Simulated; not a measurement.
# S4CdAl2, PBE: a self-consistent calculation at fixed positions

Program: an electronic-structure code (development build), plane waves with its own PAW datasets. The cell is a known structure type with other elements put in, then strained and with its atoms displaced. It was generated, and needn't be a real material.

## Input

Lengths are in Å, energies in eV and positions fractional. Keys for the starting density, mixing and convergence are left out.

```yaml
crystal:
  lattice:
    - [0.073439, 5.253941, -0.146616]
    - [5.678169, 0.073439, 0.093933]
    - [2.780402, 2.812599, -5.592397]
  atoms:
    - { symbol: S, position: [0.413287, 0.360482, 0.73953] }
    - { symbol: S, position: [0.570961, 0.129667, 0.277738] }
    - { symbol: S, position: [0.924082, 0.900736, 0.748231] }
    - { symbol: S, position: [0.106591, 0.602349, 0.236152] }
    - { symbol: Cd, position: [0.914506, 0.976401, 0.013836] }
    - { symbol: Al, position: [0.802171, 0.273229, 0.458566] }
    - { symbol: Al, position: [0.551268, 0.540527, 0.961664] }
kpoints:
  mp_grid: { grid: [4, 4, 3], shift: [0.5, 0.5, 0.5] }
magnetization:
  spin_polarized: false
scf:
  occupations: { method: fermi_dirac }
  lower_state_search: "off"
hamiltonian:
  pseudopotentials: { kind: paw }
  xc: pbe
basis:
  ecutwfc: 420
```

## Result

- Free energy: -12941.4165 eV per cell, -1848.7738 eV per atom (its zero depends on the PAW datasets)
- Energy extrapolated to zero smearing: -12941.4165 eV per cell
- Valence electrons: 50
- k-points at the start of the run: 24
- Spin: not polarised

Electrons near each atom are the smooth valence density's integral over a sphere (radii in Å: S 1.32, Cd 1.40, Al 1.40). The spheres may overlap, only waves up to 11 Å⁻¹ are summed, and the values aren't ionic charges.

| Atom | Electrons |
|---|---|
| S 1 | 5.31 |
| S 2 | 5.36 |
| S 3 | 5.77 |
| S 4 | 5.53 |
| Cd 5 | 19.24 |
| Al 6 | 2.42 |
| Al 7 | 1.98 |

Long-wave Fourier components of the smooth valence density, as its integral over the cell times exp(-iG·r), in electrons:

| h k l | d, Å | Re | Im |
|---|---|---|---|
| 0 0 1 | 5.557 | 16.5 | -1.43 |
| 0 1 0 | 5.126 | 15.3 | -0.08 |
| 0 1 1 | 4.984 | 14.9 | 4.82 |
| 1 0 1 | 4.849 | 14.2 | 6.15 |
| 1 0 0 | 4.646 | 13.0 | 9.06 |
| 1 1 1 | 3.908 | 12.7 | 12.4 |
| 1 -1 0 | 3.799 | 14.0 | 2.95 |
| 1 -1 1 | 3.233 | 15.0 | 16.2 |
| 1 1 2 | 3.223 | 13.1 | -4.58 |
| 1 1 0 | 3.171 | 11.8 | 19.5 |
| 0 1 -1 | 3.153 | 12.8 | 3.50 |
| 1 0 2 | 3.108 | 11.4 | 4.99 |
| 0 1 2 | 3.054 | 13.9 | 1.20 |
| 1 -1 -1 | 3.047 | 12.5 | -4.42 |

This state isn't known to be the ground state.
